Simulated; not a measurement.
# F2, a composed functional: a self-consistent calculation at fixed positions

Program: an electronic-structure code (development build), plane waves with its own PAW datasets. The system is an isolated atom, molecule or cluster in a periodic box.

## Input

Lengths are in Å, energies in eV and positions fractional. Keys for the starting density, mixing and convergence are left out.

```yaml
crystal:
  lattice:
    - [10.640699, 0.0, 0.0]
    - [0.0, 11.899821, 0.0]
    - [0.0, 0.0, 11.721007]
  atoms:
    - { symbol: F, position: [0.640301, 0.6656, 0.668989] }
    - { symbol: F, position: [0.674143, 0.772205, 0.674333] }
kpoints:
  mp_grid: { grid: [1, 1, 1], shift: [0.0, 0.0, 0.0] }
magnetization:
  spin_polarized: false
scf:
  occupations: { method: methfessel_paxton, width: 0.0643 }
  lower_state_search: "off"
hamiltonian:
  pseudopotentials: { kind: paw }
  xc:
    exchange: { pbe: { weight: 1.0, kappa: 1.292, mu: 0.1242 } }
    correlation: lyp
basis:
  ecutwfc: 420
```

## Result

- Free energy: -1595.4480 eV per cell, -797.7240 eV per atom (its zero depends on the PAW datasets)
- Energy extrapolated to zero smearing: -1595.4480 eV per cell
- Valence electrons: 14
- k-points at the start of the run: 1
- Spin: not polarised

Electrons near each atom are the smooth valence density's integral over a sphere (radii in Å: F 0.96). The spheres may overlap, only waves up to 11 Å⁻¹ are summed, and the values aren't ionic charges.

| Atom | Electrons |
|---|---|
| F 1 | 6.77 |
| F 2 | 6.77 |

Long-wave Fourier components of the smooth valence density, as its integral over the cell times exp(-iG·r), in electrons:

| h k l | d, Å | Re | Im |
|---|---|---|---|
| 0 1 0 | 11.900 | -2.52 | 12.7 |
| 0 0 1 | 11.721 | -6.48 | 12.1 |
| 1 0 0 | 10.641 | -7.47 | 11.3 |
| 0 1 1 | 8.351 | -9.76 | -8.01 |
| 0 1 -1 | 8.351 | 12.2 | -3.74 |
| 1 1 0 | 7.932 | -8.63 | -8.51 |
| 1 -1 0 | 7.932 | 12.1 | 4.93 |
| 1 0 1 | 7.878 | -6.31 | -11.7 |
| 1 0 -1 | 7.878 | 13.3 | 1.21 |
| 1 1 1 | 6.569 | 11.3 | -3.49 |
| 1 1 -1 | 6.569 | -3.38 | 11.5 |
| 1 -1 1 | 6.569 | -9.88 | 8.17 |
| 1 -1 -1 | 6.569 | -1.33 | -12.7 |
| 0 2 0 | 5.950 | -9.40 | -3.87 |

This state isn't known to be the ground state.
